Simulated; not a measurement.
# Co2Br4, r2SCAN with spin-orbit coupling: a self-consistent calculation at fixed positions

Program: an electronic-structure code (development build), plane waves with its own PAW datasets. The cell is a known structure type with other elements put in, at an estimated volume. It was generated, and needn't be a real material.

## Input

Lengths are in Å, energies in eV and positions fractional. Keys for the starting density, mixing and convergence are left out.

```yaml
crystal:
  lattice:
    - [6.090067, 0.0, 0.0]
    - [0.0, 6.090067, 0.0]
    - [0.0, 0.0, 4.123467]
  atoms:
    - { symbol: Co, position: [0.0, 0.0, 0.0] }
    - { symbol: Co, position: [0.5, 0.5, 0.5] }
    - { symbol: Br, position: [0.30341, 0.30341, 0.0] }
    - { symbol: Br, position: [0.19659, 0.80341, 0.5] }
    - { symbol: Br, position: [0.69659, 0.69659, 0.0] }
    - { symbol: Br, position: [0.80341, 0.19659, 0.5] }
kpoints:
  mp_grid: { grid: [3, 3, 5], shift: [0.5, 0.5, 0.0] }
magnetization:
  noncollinear: true
  spin_orbit: true
scf:
  occupations: { method: fermi_dirac, width: 0.0137 }
hamiltonian:
  pseudopotentials: { kind: paw_fr }
  xc: r2scan
basis:
  ecutwfc: 500
```

## Result

- Free energy: -21418.3578 eV per cell, -3569.7263 eV per atom (its zero depends on the PAW datasets)
- Energy extrapolated to zero smearing: -21418.3531 eV per cell
- Valence electrons: 62
- k-points at the start of the run: 9
- Spin: spinor wavefunctions, with every site's spin moment under 0.01 μB

Electrons near each atom are the smooth valence density's integral over a sphere (radii in Å: Co 1.39, Br 1.40). The spheres may overlap, only waves up to 11 Å⁻¹ are summed, and the values aren't ionic charges.

| Atom | Electrons |
|---|---|
| Co 1 | 16.03 |
| Co 2 | 16.03 |
| Br 3 | 6.06 |
| Br 4 | 6.06 |
| Br 5 | 6.06 |
| Br 6 | 6.06 |

Long-wave Fourier components of the smooth valence density, as the integral over the cell of the density times exp(-iG·r), in electrons:

| h k l | d, Å | Re | Im |
|---|---|---|---|
| 1 1 0 | 4.306 | 30.5 | 0.00 |
| 1 -1 0 | 4.306 | 30.5 | 0.00 |
| 0 1 1 | 3.414 | 21.9 | 0.00 |
| 0 1 -1 | 3.414 | 21.9 | 0.00 |
| 1 0 1 | 3.414 | 21.9 | 0.00 |
| 1 0 -1 | 3.414 | 21.9 | 0.00 |
| 0 2 0 | 3.045 | 16.2 | 0.00 |
| 2 0 0 | 3.045 | 16.2 | 0.00 |
| 1 1 1 | 2.978 | -9.98 | 0.00 |
| 1 1 -1 | 2.978 | -9.98 | 0.00 |
| 1 -1 1 | 2.978 | 9.98 | 0.00 |
| 1 -1 -1 | 2.978 | 9.98 | 0.00 |
| 1 2 0 | 2.724 | 5.47 | 0.00 |
| 1 -2 0 | 2.724 | -5.47 | 0.00 |

A later search on this cell and these settings reached a state 498 meV per atom lower, so the state above isn't the ground state.
